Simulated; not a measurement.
# Ag2Cr4Br8, PBE: a self-consistent calculation at fixed positions

Program: an electronic-structure code (development build), plane waves with its own PAW datasets. The cell is a crystal's, with a point defect. It was generated, and needn't be a real material.

## Input

Lengths are in Å, energies in eV and positions fractional. Keys for the starting density, mixing and convergence are left out.

```yaml
crystal:
  lattice:
    - [0.058591, 5.62877, 5.590027]
    - [5.542141, 0.048964, 5.599654]
    - [5.51231, 5.608566, 0.078794]
  atoms:
    - { symbol: Ag, position: [0.131784, 0.110634, 0.125439] }
    - { symbol: Ag, position: [0.872005, 0.892767, 0.892864] }
    - { symbol: Cr, position: [0.501252, 0.51995, 0.469421] }
    - { symbol: Br, position: [0.010791, 0.501776, 0.502317] }
    - { symbol: Cr, position: [0.489784, 0.502778, 0.994395] }
    - { symbol: Cr, position: [0.462105, 0.988586, 0.539354] }
    - { symbol: Br, position: [0.244031, 0.26513, 0.28517] }
    - { symbol: Cr, position: [0.275934, 0.74092, 0.743235] }
    - { symbol: Br, position: [0.264555, 0.264005, 0.710545] }
    - { symbol: Br, position: [0.735725, 0.295678, 0.736317] }
    - { symbol: Br, position: [0.729662, 0.247881, 0.252406] }
    - { symbol: Br, position: [0.749808, 0.712375, 0.739534] }
    - { symbol: Br, position: [0.259756, 0.689961, 0.270359] }
    - { symbol: Br, position: [0.735586, 0.734984, 0.292384] }
kpoints:
  mp_grid: { grid: [3, 3, 3], shift: [0.5, 0.5, 0.5] }
magnetization:
  spin_polarized: false
scf:
  occupations: { method: fermi_dirac }
  lower_state_search: "off"
hamiltonian:
  pseudopotentials: { kind: paw }
  xc: pbe
basis:
  ecutwfc: 420
```

## Result

- Free energy: -50947.7094 eV per cell, -3639.1221 eV per atom (its zero depends on the PAW datasets)
- Energy extrapolated to zero smearing: -50947.3564 eV per cell
- Valence electrons: 150
- k-points at the start of the run: 14
- Spin: not polarised

Electrons near each atom are the smooth valence density's integral over a sphere (radii in Å: Ag 1.40, Cr 1.40, Br 1.40). The spheres may overlap, only waves up to 11 Å⁻¹ are summed, and the values aren't ionic charges.

| Atom | Electrons |
|---|---|
| Ag 1 | 17.98 |
| Ag 2 | 18.04 |
| Cr 3 | 13.03 |
| Br 4 | 6.43 |
| Cr 5 | 13.08 |
| Cr 6 | 13.07 |
| Br 7 | 6.13 |
| Cr 8 | 13.08 |
| Br 9 | 6.18 |
| Br 10 | 6.13 |
| Br 11 | 6.13 |
| Br 12 | 6.11 |
| Br 13 | 6.22 |
| Br 14 | 6.16 |

Long-wave Fourier components of the smooth valence density, as its integral over the cell times exp(-iG·r), in electrons:

| h k l | d, Å | Re | Im |
|---|---|---|---|
| 1 1 1 | 6.479 | 4.63 | 9.36 |
| 0 1 0 | 6.404 | 1.12 | 9.12 |
| 1 0 0 | 6.388 | -12.7 | -11.2 |
| 0 0 1 | 6.357 | 1.51 | 6.92 |
| 1 0 1 | 5.594 | 14.5 | 0.97 |
| 1 1 0 | 5.555 | 16.4 | -5.45 |
| 0 1 1 | 5.497 | -8.26 | 1.27 |
| 2 1 1 | 3.966 | -29.4 | -3.86 |
| 1 2 1 | 3.939 | -30.7 | 3.85 |
| 1 1 2 | 3.931 | -30.2 | 9.44 |
| 0 1 -1 | 3.917 | 30.6 | -3.96 |
| 1 -1 0 | 3.911 | 29.9 | 2.34 |
| 1 0 -1 | 3.877 | 28.1 | 6.88 |
| 2 1 2 | 3.387 | -32.9 | 6.75 |

This state isn't known to be the ground state.
